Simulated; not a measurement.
# Al5PtSe8, PBE: a self-consistent calculation at fixed positions

Program: an electronic-structure code (development build), plane waves with its own PAW datasets. The cell is a known structure type with other elements put in, then strained and with its atoms displaced. It was generated, and needn't be a real material.

## Input

Lengths are in Å, energies in eV and positions fractional. Keys for the starting density, mixing and convergence are left out.

```yaml
crystal:
  lattice:
    - [5.489929, 0.042703, 0.003749]
    - [0.042703, 5.544962, 0.057696]
    - [0.007521, 0.115746, 11.064109]
  atoms:
    - { symbol: Al, position: [0.970295, 0.464789, 0.264665] }
    - { symbol: Al, position: [0.463719, 0.993059, 0.731255] }
    - { symbol: Al, position: [0.022023, 0.477879, 0.752379] }
    - { symbol: Al, position: [0.433649, 0.044539, 0.233211] }
    - { symbol: Pt, position: [0.952179, 0.948248, 0.5329] }
    - { symbol: Al, position: [0.438469, 0.517356, 0.995314] }
    - { symbol: Se, position: [0.227193, 0.269958, 0.12103] }
    - { symbol: Se, position: [0.187974, 0.777375, 0.882948] }
    - { symbol: Se, position: [0.736394, 0.773611, 0.133326] }
    - { symbol: Se, position: [0.758398, 0.259812, 0.868236] }
    - { symbol: Se, position: [0.716989, 0.718569, 0.63553] }
    - { symbol: Se, position: [0.732695, 0.304172, 0.376411] }
    - { symbol: Se, position: [0.309149, 0.311901, 0.599773] }
    - { symbol: Se, position: [0.343119, 0.690378, 0.3832] }
kpoints:
  mp_grid: { grid: [4, 3, 2], shift: [0.0, 0.5, 0.5] }
magnetization:
  spin_polarized: false
scf:
  occupations: { method: fermi_dirac }
  lower_state_search: "off"
hamiltonian:
  pseudopotentials: { kind: paw }
  xc: pbe
basis:
  ecutwfc: 420
```

## Result

- Free energy: -58967.0977 eV per cell, -4211.9355 eV per atom (its zero depends on the PAW datasets)
- Energy extrapolated to zero smearing: -58967.0243 eV per cell
- Valence electrons: 161
- k-points at the start of the run: 12
- Spin: not polarised

Electrons near each atom are the smooth valence density's integral over a sphere (radii in Å: Al 1.40, Pt 1.40, Se 1.40). The spheres may overlap, only waves up to 11 Å⁻¹ are summed, and the values aren't ionic charges.

| Atom | Electrons |
|---|---|
| Al 1 | 2.58 |
| Al 2 | 2.11 |
| Al 3 | 2.27 |
| Al 4 | 2.34 |
| Pt 5 | 17.01 |
| Al 6 | 2.16 |
| Se 7 | 15.44 |
| Se 8 | 15.17 |
| Se 9 | 15.05 |
| Se 10 | 15.11 |
| Se 11 | 15.58 |
| Se 12 | 15.22 |
| Se 13 | 14.98 |
| Se 14 | 14.87 |

Long-wave Fourier components of the smooth valence density, as its integral over the cell times exp(-iG·r), in electrons:

| h k l | d, Å | Re | Im |
|---|---|---|---|
| 0 0 1 | 11.062 | -16.4 | 2.75 |
| 0 1 0 | 5.544 | -3.23 | 4.62 |
| 0 0 2 | 5.531 | 12.6 | -5.74 |
| 1 0 0 | 5.489 | 2.88 | 7.21 |
| 0 1 1 | 4.998 | -3.93 | 1.65 |
| 1 0 1 | 4.920 | 0.05 | 2.05 |
| 0 1 -1 | 4.915 | 2.04 | -8.32 |
| 1 0 -1 | 4.915 | 4.30 | -12.8 |
| 0 1 2 | 3.957 | 12.2 | -5.85 |
| 1 1 0 | 3.931 | 11.5 | 7.28 |
| 1 0 2 | 3.898 | 8.92 | -7.60 |
| 1 0 -2 | 3.894 | 10.1 | -5.35 |
| 0 1 -2 | 3.875 | 5.93 | 7.29 |
| 1 -1 0 | 3.871 | 18.0 | 4.30 |

This state isn't known to be the ground state.
